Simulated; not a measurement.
# OsDy2Ge4Al6, PBE: a self-consistent calculation at fixed positions

Program: an electronic-structure code (development build), plane waves with its own PAW datasets. The cell is a known structure type with other elements put in, then strained and with its atoms displaced. It was generated, and needn't be a real material.

## Input

Lengths are in Å, energies in eV and positions fractional. Keys for the starting density, mixing and convergence are left out.

```yaml
crystal:
  lattice:
    - [2.123649, 3.690375, 0.021062]
    - [-2.170914, 3.717664, -0.0505]
    - [0.306823, -2.538475, 17.296063]
  atoms:
    - { symbol: Os, position: [0.964343, 0.036242, 0.997919] }
    - { symbol: Dy, position: [0.485546, 0.402942, 0.307663] }
    - { symbol: Dy, position: [0.577155, 0.571392, 0.720519] }
    - { symbol: Ge, position: [0.200074, 0.126651, 0.410458] }
    - { symbol: Ge, position: [0.885696, 0.865418, 0.592639] }
    - { symbol: Ge, position: [0.731572, 0.711254, 0.196103] }
    - { symbol: Ge, position: [0.28833, 0.31681, 0.807372] }
    - { symbol: Al, position: [0.812286, 0.817708, 0.436914] }
    - { symbol: Al, position: [0.153769, 0.198224, 0.553956] }
    - { symbol: Al, position: [0.625665, 0.676353, 0.039181] }
    - { symbol: Al, position: [0.300016, 0.338086, 0.961371] }
    - { symbol: Al, position: [0.107942, 0.92546, 0.130102] }
    - { symbol: Al, position: [0.919161, 0.000199, 0.850844] }
kpoints:
  mp_grid: { grid: [5, 5, 1], shift: [0.0, 0.5, 0.0] }
magnetization:
  spin_polarized: false
scf:
  occupations: { method: fermi_dirac }
  lower_state_search: "off"
hamiltonian:
  pseudopotentials: { kind: paw }
  xc: pbe
basis:
  ecutwfc: 420
```

## Result

- Free energy: -52996.3788 eV per cell, -4076.6445 eV per atom (its zero depends on the PAW datasets)
- Energy extrapolated to zero smearing: -52995.5338 eV per cell
- Valence electrons: 130
- k-points at the start of the run: 13
- Spin: not polarised

Electrons near each atom are the smooth valence density's integral over a sphere (radii in Å: Os 1.40, Dy 1.40, Ge 1.40, Al 1.40). The spheres may overlap, only waves up to 11 Å⁻¹ are summed, and the values aren't ionic charges.

| Atom | Electrons |
|---|---|
| Os 1 | 15.23 |
| Dy 2 | 17.87 |
| Dy 3 | 17.89 |
| Ge 4 | 13.28 |
| Ge 5 | 13.06 |
| Ge 6 | 12.97 |
| Ge 7 | 13.22 |
| Al 8 | 2.16 |
| Al 9 | 2.10 |
| Al 10 | 2.42 |
| Al 11 | 2.34 |
| Al 12 | 2.24 |
| Al 13 | 2.17 |

Long-wave Fourier components of the smooth valence density, as its integral over the cell times exp(-iG·r), in electrons:

| h k l | d, Å | Re | Im |
|---|---|---|---|
| 0 0 1 | 17.279 | -4.73 | 1.32 |
| 0 0 2 | 8.639 | -18.6 | 6.29 |
| 0 0 3 | 5.760 | 17.9 | -6.23 |
| 0 0 4 | 4.320 | 13.7 | -4.50 |
| 0 1 0 | 3.716 | -4.62 | -3.15 |
| 0 1 -1 | 3.713 | 3.91 | 2.71 |
| 1 1 -1 | 3.696 | 6.08 | -3.62 |
| 1 0 0 | 3.691 | -7.20 | 4.59 |
| 1 1 0 | 3.663 | 6.56 | 1.73 |
| 1 0 -1 | 3.644 | 3.44 | 1.11 |
| 1 0 1 | 3.576 | 9.09 | 6.54 |
| 1 1 -2 | 3.568 | 5.62 | 1.26 |
| 0 1 1 | 3.557 | 0.02 | -3.80 |
| 0 1 -2 | 3.551 | 6.88 | 0.71 |

This state isn't known to be the ground state.
